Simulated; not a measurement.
# Bi2Pt2, PBE: a self-consistent calculation at fixed positions

Program: an electronic-structure code (development build), plane waves with its own PAW datasets. The cell is a crystal's, with a point defect. It was generated, and needn't be a real material.

## Input

Lengths are in Å, energies in eV and positions fractional. Keys for the starting density, mixing and convergence are left out.

```yaml
crystal:
  lattice:
    - [4.11165, 0.046791, 0.032577]
    - [-2.015303, 3.719485, -0.039282]
    - [0.041447, -0.033781, 5.346126]
  atoms:
    - { symbol: Bi, position: [0.968716, 0.941924, 0.011078] }
    - { symbol: Pt, position: [0.029445, 0.992334, 0.499821] }
    - { symbol: Bi, position: [0.34043, 0.67603, 0.280399] }
    - { symbol: Pt, position: [0.718338, 0.321134, 0.741158] }
kpoints:
  mp_grid: { grid: [5, 5, 4], shift: [0.0, 0.5, 0.0] }
magnetization:
  spin_polarized: false
scf:
  occupations: { method: fermi_dirac }
  lower_state_search: "off"
hamiltonian:
  pseudopotentials: { kind: paw }
  xc: pbe
basis:
  ecutwfc: 420
```

## Result

- Free energy: -49836.3082 eV per cell, -12459.0770 eV per atom (its zero depends on the PAW datasets)
- Energy extrapolated to zero smearing: -49836.2727 eV per cell
- Valence electrons: 66
- k-points at the start of the run: 51
- Spin: not polarised

Electrons near each atom are the smooth valence density's integral over a sphere (radii in Å: Bi 1.40, Pt 1.40). The spheres may overlap, only waves up to 11 Å⁻¹ are summed, and the values aren't ionic charges.

| Atom | Electrons |
|---|---|
| Bi 1 | 13.21 |
| Pt 2 | 17.34 |
| Bi 3 | 13.17 |
| Pt 4 | 17.03 |

Long-wave Fourier components of the smooth valence density, as its integral over the cell times exp(-iG·r), in electrons:

| h k l | d, Å | Re | Im |
|---|---|---|---|
| 0 0 1 | 5.345 | -6.46 | 2.73 |
| 0 1 0 | 3.742 | 11.9 | 1.05 |
| 1 0 0 | 3.637 | 14.1 | 3.98 |
| 1 -1 0 | 3.569 | 6.54 | -4.00 |
| 0 1 -1 | 3.084 | -20.0 | 3.36 |
| 0 1 1 | 3.047 | 14.5 | -0.33 |
| 1 0 1 | 3.018 | -19.2 | 5.67 |
| 1 0 -1 | 2.996 | 15.0 | 2.78 |
| 1 -1 1 | 2.996 | 11.4 | -5.04 |
| 1 -1 -1 | 2.942 | -14.4 | 5.57 |
| 0 0 2 | 2.673 | 0.52 | 0.66 |
| 0 1 -2 | 2.188 | 19.5 | 5.62 |
| 0 1 2 | 2.162 | 15.0 | 3.36 |
| 1 0 2 | 2.162 | 18.4 | -4.89 |

This state isn't known to be the ground state.
